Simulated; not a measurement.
# Y2S6La2, a composed functional: a self-consistent calculation at fixed positions

Program: an electronic-structure code (development build), plane waves with its own PAW datasets. The cell is a known structure type with other elements put in, at an estimated volume. It was generated, and needn't be a real material.

## Input

Lengths are in Å, energies in eV and positions fractional. Keys for the starting density, mixing and convergence are left out.

```yaml
crystal:
  lattice:
    - [3.99718, 0.0, 0.0]
    - [1.99859, -6.434118, 0.0]
    - [0.0, 0.0, -9.691925]
  atoms:
    - { symbol: "Y", position: [0.0, 0.0, 0.0] }
    - { symbol: "Y", position: [0.0, 0.0, 0.5] }
    - { symbol: S, position: [0.3585, 0.283, 0.9389] }
    - { symbol: S, position: [0.6415, 0.717, 0.4389] }
    - { symbol: S, position: [0.6415, 0.717, 0.0611] }
    - { symbol: S, position: [0.3585, 0.283, 0.5611] }
    - { symbol: S, position: [0.0835, 0.833, 0.75] }
    - { symbol: S, position: [0.9165, 0.167, 0.25] }
    - { symbol: La, position: [0.74651, 0.50698, 0.75] }
    - { symbol: La, position: [0.25349, 0.49302, 0.25] }
kpoints:
  mp_grid: { grid: [5, 3, 2], shift: [0.0, 0.5, 0.5] }
magnetization:
  spin_polarized: false
scf:
  occupations: { method: fermi_dirac, width: 0.0462 }
  lower_state_search: "off"
hamiltonian:
  pseudopotentials: { kind: paw }
  xc: { exchange: { b88: 0.34, pbe: 0.66 }, correlation: lda }
basis:
  ecutwfc: 420
```

## Result

- Free energy: -25983.6402 eV per cell, -2598.3640 eV per atom (its zero depends on the PAW datasets)
- Energy extrapolated to zero smearing: -25983.6402 eV per cell
- Valence electrons: 80
- k-points at the start of the run: 8
- Spin: not polarised

Electrons near each atom are the smooth valence density's integral over a sphere (radii in Å: Y 1.40, S 1.32, La 1.40). The spheres may overlap, only waves up to 11 Å⁻¹ are summed, and the values aren't ionic charges.

| Atom | Electrons |
|---|---|
| Y 1 | 8.85 |
| Y 2 | 8.85 |
| S 3 | 5.42 |
| S 4 | 5.42 |
| S 5 | 5.42 |
| S 6 | 5.42 |
| S 7 | 5.51 |
| S 8 | 5.51 |
| La 9 | 8.11 |
| La 10 | 8.11 |

Long-wave Fourier components of the smooth valence density, as its integral over the cell times exp(-iG·r), in electrons:

| h k l | d, Å | Re | Im |
|---|---|---|---|
| 0 1 0 | 6.434 | 1.99 | 0.00 |
| 0 1 1 | 5.360 | -2.00 | 0.00 |
| 0 1 -1 | 5.360 | 2.00 | 0.00 |
| 0 0 2 | 4.846 | 5.51 | 0.00 |
| 0 1 2 | 3.871 | 18.5 | 0.00 |
| 0 1 -2 | 3.871 | 18.5 | 0.00 |
| 1 0 0 | 3.817 | 9.82 | 0.00 |
| 1 1 0 | 3.817 | 9.82 | 0.00 |
| 1 0 1 | 3.552 | -2.61 | 0.00 |
| 1 0 -1 | 3.552 | 2.61 | 0.00 |
| 1 1 1 | 3.552 | 2.61 | 0.00 |
| 1 1 -1 | 3.552 | -2.61 | 0.00 |
| 0 2 0 | 3.217 | 5.94 | 0.00 |
| 0 2 1 | 3.053 | -5.83 | 0.00 |

This state isn't known to be the ground state.
